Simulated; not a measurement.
# Pb4Ti2, PBE: a self-consistent calculation at fixed positions

Program: an electronic-structure code (development build), plane waves with its own PAW datasets. The cell is a known structure type with other elements put in, at an estimated volume. It was generated, and needn't be a real material.

## Input

Lengths are in Å, energies in eV and positions fractional. Keys for the starting density, mixing and convergence are left out.

```yaml
crystal:
  lattice:
    - [-3.459994, 3.459994, 3.022559]
    - [3.459994, -3.459994, 3.022559]
    - [3.459994, 3.459994, -3.022559]
  atoms:
    - { symbol: Pb, position: [0.65156, 0.15156, 0.80312] }
    - { symbol: Pb, position: [0.15156, 0.34844, 0.5] }
    - { symbol: Pb, position: [0.34844, 0.84844, 0.19688] }
    - { symbol: Pb, position: [0.84844, 0.65156, 0.5] }
    - { symbol: Ti, position: [0.25, 0.25, 0.0] }
    - { symbol: Ti, position: [0.75, 0.75, 0.0] }
kpoints:
  mp_grid: { grid: [4, 4, 4], shift: [0.5, 0.5, 0.5] }
magnetization:
  spin_polarized: false
scf:
  occupations: { method: gaussian, width: 0.0202 }
  lower_state_search: "off"
hamiltonian:
  pseudopotentials: { kind: paw }
  xc: pbe
basis:
  ecutwfc: 420
```

## Result

- Free energy: -52624.1889 eV per cell, -8770.6981 eV per atom (its zero depends on the PAW datasets)
- Energy extrapolated to zero smearing: -52624.1876 eV per cell
- Valence electrons: 80
- k-points at the start of the run: 11
- Spin: not polarised

Electrons near each atom are the smooth valence density's integral over a sphere (radii in Å: Pb 1.40, Ti 1.40). The spheres may overlap, only waves up to 11 Å⁻¹ are summed, and the values aren't ionic charges.

| Atom | Electrons |
|---|---|
| Pb 1 | 12.11 |
| Pb 2 | 12.11 |
| Pb 3 | 12.11 |
| Pb 4 | 12.11 |
| Ti 5 | 10.74 |
| Ti 6 | 10.74 |

Long-wave Fourier components of the smooth valence density, as its integral over the cell times exp(-iG·r), in electrons:

| h k l | d, Å | Re | Im |
|---|---|---|---|
| 0 0 1 | 4.893 | 4.94 | 0.00 |
| 1 -1 0 | 4.893 | 4.94 | 0.00 |
| 1 -1 1 | 3.460 | 4.92 | 0.00 |
| 1 -1 -1 | 3.460 | 4.92 | 0.00 |
| 1 1 -1 | 3.023 | 15.8 | 0.00 |
| 0 1 1 | 2.755 | 20.9 | 0.00 |
| 0 1 -2 | 2.755 | -20.9 | 0.00 |
| 1 0 1 | 2.755 | -20.9 | 0.00 |
| 1 0 -2 | 2.755 | 20.9 | 0.00 |
| 1 -2 0 | 2.755 | -20.9 | 0.00 |
| 1 -2 1 | 2.755 | 20.9 | 0.00 |
| 2 -1 0 | 2.755 | 20.9 | 0.00 |
| 2 -1 -1 | 2.755 | -20.9 | 0.00 |
| 0 2 -1 | 2.571 | -20.9 | 0.00 |

This state isn't known to be the ground state.
